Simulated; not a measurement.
# Er3Sb4, PBE: a self-consistent calculation at fixed positions

Program: an electronic-structure code (development build), plane waves with its own PAW datasets. The cell is a crystal's, with a point defect. It was generated, and needn't be a real material.

## Input

Lengths are in Å, energies in eV and positions fractional. Keys for the starting density, mixing and convergence are left out.

```yaml
crystal:
  lattice:
    - [-3.12479, 3.015385, 6.232609]
    - [2.987218, -3.130361, 6.221311]
    - [3.102501, 3.11937, -0.063137]
  atoms:
    - { symbol: Er, position: [0.978015, 0.994897, 0.022786] }
    - { symbol: Er, position: [0.984749, 0.487895, 0.536588] }
    - { symbol: Er, position: [0.507017, 0.503039, 0.052149] }
    - { symbol: Sb, position: [0.275513, 0.247782, 0.000367] }
    - { symbol: Sb, position: [0.259795, 0.750257, 0.496082] }
    - { symbol: Sb, position: [0.742401, 0.246968, 0.558947] }
    - { symbol: Sb, position: [0.78475, 0.751041, 0.978456] }
kpoints:
  mp_grid: { grid: [3, 3, 4], shift: [0.5, 0.5, 0.0] }
magnetization:
  spin_polarized: false
scf:
  occupations: { method: gaussian, width: 0.0199 }
  lower_state_search: "off"
hamiltonian:
  pseudopotentials: { kind: paw }
  xc: pbe
basis:
  ecutwfc: 420
```

## Result

- Free energy: -62197.9412 eV per cell, -8885.4202 eV per atom (its zero depends on the PAW datasets)
- Energy extrapolated to zero smearing: -62197.9326 eV per cell
- Valence electrons: 126
- k-points at the start of the run: 19
- Spin: not polarised

Electrons near each atom are the smooth valence density's integral over a sphere (radii in Å: Er 1.40, Sb 1.40). The spheres may overlap, only waves up to 11 Å⁻¹ are summed, and the values aren't ionic charges.

| Atom | Electrons |
|---|---|
| Er 1 | 20.03 |
| Er 2 | 20.01 |
| Er 3 | 19.99 |
| Sb 4 | 13.01 |
| Sb 5 | 13.12 |
| Sb 6 | 13.21 |
| Sb 7 | 13.20 |

Long-wave Fourier components of the smooth valence density, as its integral over the cell times exp(-iG·r), in electrons:

| h k l | d, Å | Re | Im |
|---|---|---|---|
| 1 0 0 | 7.122 | 19.0 | 5.46 |
| 0 1 0 | 7.104 | -19.4 | -0.48 |
| 1 1 0 | 6.225 | 19.9 | 3.63 |
| 0 0 1 | 4.398 | 17.6 | 1.27 |
| 1 -1 0 | 4.334 | 16.9 | -2.95 |
| 0 1 -1 | 3.775 | 13.5 | 2.04 |
| 1 0 -1 | 3.762 | -8.27 | -5.03 |
| 2 1 0 | 3.747 | -20.3 | 2.91 |
| 1 2 0 | 3.739 | 16.1 | 8.82 |
| 1 0 1 | 3.722 | -18.8 | 8.78 |
| 0 1 1 | 3.705 | 19.6 | 0.53 |
| 1 1 -1 | 3.642 | 6.67 | 17.3 |
| 2 0 0 | 3.561 | 8.26 | 13.8 |
| 0 2 0 | 3.552 | 7.44 | 2.40 |

This state isn't known to be the ground state.
